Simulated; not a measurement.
# Ir2CB2Ce, PBE: a self-consistent calculation at fixed positions

Program: an electronic-structure code (development build), plane waves with its own PAW datasets. The cell is strained, with displaced atoms. It was generated, and needn't be a real material.

## Input

Lengths are in Å, energies in eV and positions fractional. Keys for the starting density, mixing and convergence are left out.

```yaml
crystal:
  lattice:
    - [-0.010876, 3.889061, -0.077706]
    - [3.869758, -0.010876, -0.027872]
    - [1.96694, 2.043639, -5.249061]
  atoms:
    - { symbol: Ir, position: [0.705477, 0.229634, 0.526584] }
    - { symbol: Ir, position: [0.197975, 0.718712, 0.505375] }
    - { symbol: C, position: [0.010858, 0.994859, 0.021196] }
    - { symbol: B, position: [0.142322, 0.169478, 0.699385] }
    - { symbol: B, position: [0.863039, 0.872625, 0.290611] }
    - { symbol: Ce, position: [0.51919, 0.523925, 0.989418] }
kpoints:
  mp_grid: { grid: [5, 5, 4], shift: [0.5, 0.5, 0.5] }
magnetization:
  spin_polarized: false
scf:
  occupations: { method: fermi_dirac }
  lower_state_search: "off"
hamiltonian:
  pseudopotentials: { kind: paw }
  xc: pbe
basis:
  ecutwfc: 420
```

## Result

- Free energy: -31011.7077 eV per cell, -5168.6180 eV per atom (its zero depends on the PAW datasets)
- Energy extrapolated to zero smearing: -31011.6398 eV per cell
- Valence electrons: 56
- k-points at the start of the run: 50
- Spin: not polarised

Electrons near each atom are the smooth valence density's integral over a sphere (radii in Å: Ir 1.40, C 1.06, B 1.15, Ce 1.40). The spheres may overlap, only waves up to 11 Å⁻¹ are summed, and the values aren't ionic charges.

| Atom | Electrons |
|---|---|
| Ir 1 | 16.36 |
| Ir 2 | 16.40 |
| C 3 | 4.11 |
| B 4 | 3.46 |
| B 5 | 3.63 |
| Ce 6 | 9.33 |

Long-wave Fourier components of the smooth valence density, as its integral over the cell times exp(-iG·r), in electrons:

| h k l | d, Å | Re | Im |
|---|---|---|---|
| 0 0 1 | 5.193 | -17.5 | 2.91 |
| 1 0 1 | 3.689 | -3.43 | -0.67 |
| 0 1 1 | 3.643 | 1.29 | 0.15 |
| 0 1 0 | 3.609 | -1.81 | 0.61 |
| 1 0 0 | 3.593 | -0.33 | 0.68 |
| 1 -1 0 | 2.751 | -9.58 | -2.40 |
| 1 1 1 | 2.734 | -8.45 | -7.95 |
| 1 0 2 | 2.638 | -0.97 | -0.63 |
| 0 1 2 | 2.599 | -6.25 | -0.23 |
| 0 0 2 | 2.596 | 19.9 | -3.64 |
| 0 1 -1 | 2.562 | -3.65 | 1.27 |
| 1 0 -1 | 2.535 | -2.37 | 1.17 |
| 1 1 2 | 2.458 | 19.1 | 3.16 |
| 1 -1 1 | 2.449 | 19.8 | 0.34 |

This state isn't known to be the ground state.
